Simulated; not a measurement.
# Si2Te2Sr3, a composed functional: a self-consistent calculation at fixed positions

Program: an electronic-structure code (development build), plane waves with its own PAW datasets. The cell is a known structure type with other elements put in, then strained and with its atoms displaced. It was generated, and needn't be a real material.

## Input

Lengths are in Å, energies in eV and positions fractional. Keys for the starting density, mixing and convergence are left out.

```yaml
crystal:
  lattice:
    - [-0.043755, -0.065181, 5.169133]
    - [4.383517, -0.070104, -0.036908]
    - [2.050079, 10.038034, -2.731296]
  atoms:
    - { symbol: Si, position: [0.369706, 0.620848, 0.735713] }
    - { symbol: Si, position: [0.598775, 0.355756, 0.269625] }
    - { symbol: Te, position: [0.395759, 0.064761, 0.880445] }
    - { symbol: Te, position: [0.549265, 0.955989, 0.129538] }
    - { symbol: Sr, position: [0.972399, 0.482851, 0.008455] }
    - { symbol: Sr, position: [0.202228, 0.816753, 0.375632] }
    - { symbol: Sr, position: [0.821373, 0.187967, 0.614527] }
kpoints:
  mp_grid: { grid: [4, 4, 2], shift: [0.5, 0.0, 0.0] }
magnetization:
  spin_polarized: false
scf:
  occupations: { method: fermi_dirac }
  lower_state_search: "off"
hamiltonian:
  pseudopotentials: { kind: paw }
  xc:
    exchange: { pbe: { weight: 1.0, kappa: 0.998, mu: 0.2483 } }
    correlation: pbesol
basis:
  ecutwfc: 420
```

## Result

- Free energy: -26041.7366 eV per cell, -3720.2481 eV per atom (its zero depends on the PAW datasets)
- Energy extrapolated to zero smearing: -26041.6801 eV per cell
- Valence electrons: 70
- k-points at the start of the run: 16
- Spin: not polarised

Electrons near each atom are the smooth valence density's integral over a sphere (radii in Å: Si 1.40, Te 1.40, Sr 1.40). The spheres may overlap, only waves up to 11 Å⁻¹ are summed, and the values aren't ionic charges.

| Atom | Electrons |
|---|---|
| Si 1 | 3.12 |
| Si 2 | 3.23 |
| Te 3 | 14.35 |
| Te 4 | 14.38 |
| Sr 5 | 8.00 |
| Sr 6 | 7.99 |
| Sr 7 | 7.98 |

Long-wave Fourier components of the smooth valence density, as its integral over the cell times exp(-iG·r), in electrons:

| h k l | d, Å | Re | Im |
|---|---|---|---|
| 0 0 1 | 10.034 | 16.4 | -1.55 |
| 1 0 -1 | 5.035 | -14.9 | -4.28 |
| 0 0 2 | 5.017 | 2.95 | -0.51 |
| 1 0 0 | 4.973 | -14.1 | -3.46 |
| 0 1 0 | 4.310 | 18.2 | -2.49 |
| 0 1 1 | 4.252 | 16.5 | -2.53 |
| 1 0 -2 | 4.141 | -12.2 | 1.20 |
| 1 0 1 | 4.039 | -8.90 | 0.51 |
| 0 1 -1 | 3.721 | -3.44 | -0.47 |
| 0 1 2 | 3.612 | -5.15 | -1.30 |
| 1 -1 -1 | 3.371 | -11.8 | -6.97 |
| 0 0 3 | 3.345 | -1.61 | 1.11 |
| 1 1 0 | 3.313 | -12.1 | -3.99 |
| 1 0 -3 | 3.210 | 20.4 | 1.70 |

This state isn't known to be the ground state.
